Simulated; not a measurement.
# Sr2MnO4, PBE +U: a self-consistent calculation at fixed positions

Program: an electronic-structure code (development build), plane waves with its own PAW datasets. The cell is a slab in vacuum. It was generated, and needn't be a real material.

## Input

Lengths are in Å, energies in eV and positions fractional. Keys for the starting density, mixing and convergence are left out.

```yaml
crystal:
  lattice:
    - [3.813289, 0.0, 0.0]
    - [0.021074, -3.855395, 0.0]
    - [0.0, 0.0, 20.90061654]
  atoms:
    - { symbol: Sr, position: [0.721036, 0.249402, 0.59038161] }
    - { symbol: Sr, position: [0.738788, 0.251022, 0.41630286] }
    - { symbol: Mn, position: [0.22674, 0.749171, 0.50161168] }
    - { symbol: O, position: [0.231677, 0.263989, 0.5039122] }
    - { symbol: O, position: [0.731004, 0.747041, 0.50094178] }
    - { symbol: O, position: [0.266771, 0.759782, 0.40668657] }
    - { symbol: O, position: [0.214019, 0.716872, 0.59331343] }
kpoints:
  mp_grid: { grid: [5, 5, 1], shift: [0.0, 0.0, 0.0] }
magnetization:
  spin_polarized: true
scf:
  occupations: { method: fermi_dirac, width: 0.0388 }
hamiltonian:
  pseudopotentials: { kind: paw }
  xc: pbe
  hubbard: { projectors: atomic, sites: [{ species: Mn, l: d, u_eff: 2.89 }] }
efield:
  axis: 3
  dipole_correction: true
basis:
  ecutwfc: 420
```

## Result

- Free energy: -13260.8389 eV per cell, -1894.4056 eV per atom (its zero depends on the PAW datasets)
- Energy extrapolated to zero smearing: -13260.8364 eV per cell
- Valence electrons: 59
- k-points at the start of the run: 13
- Spin: collinear
- Total spin moment of the cell: about 3.0 μB

Electrons near each atom are the smooth valence density's integral over a sphere (radii in Å: Sr 1.40, Mn 1.40, O 0.95). The spheres may overlap, only waves up to 11 Å⁻¹ are summed, and the values aren't ionic charges. The spin moments are the program's own, from other spheres that don't overlap.

| Atom | Electrons | Spin moment, μB |
|---|---|---|
| Sr 1 | 8.06 | 0.01 |
| Sr 2 | 8.07 | 0.01 |
| Mn 3 | 15.60 | 2.57 |
| O 4 | 5.73 | 0.00 |
| O 5 | 5.74 | 0.01 |
| O 6 | 5.58 | -0.04 |
| O 7 | 5.61 | -0.01 |

Eigenvalues of the Hubbard occupation matrices (spin up; spin down):

- Mn 3 3d: 0.61 0.66 0.99 1.00 1.00; 0.21 0.22 0.23 0.42 0.47

Long-wave Fourier components of the smooth valence density, as its integral over the cell times exp(-iG·r), in electrons:

| h k l | d, Å | Re | Im |
|---|---|---|---|
| 0 0 1 | 20.901 | -53.5 | 0.67 |
| 0 0 2 | 10.450 | 39.4 | -1.01 |
| 0 0 3 | 6.967 | -22.0 | 0.89 |
| 0 0 4 | 5.225 | 7.48 | -0.50 |
| 0 0 5 | 4.180 | -0.07 | 0.15 |
| 0 1 0 | 3.855 | -1.38 | 10.0 |
| 1 0 0 | 3.813 | 0.80 | -9.96 |
| 0 1 1 | 3.791 | 1.49 | -10.7 |
| 0 1 -1 | 3.791 | 1.00 | -9.21 |
| 1 0 1 | 3.751 | -0.92 | 10.5 |
| 1 0 -1 | 3.751 | -0.90 | 9.26 |
| 0 1 2 | 3.617 | -1.15 | 11.0 |
| 0 1 -2 | 3.617 | -0.61 | 8.56 |
| 1 0 2 | 3.582 | 1.02 | -10.7 |

This state isn't known to be the ground state.
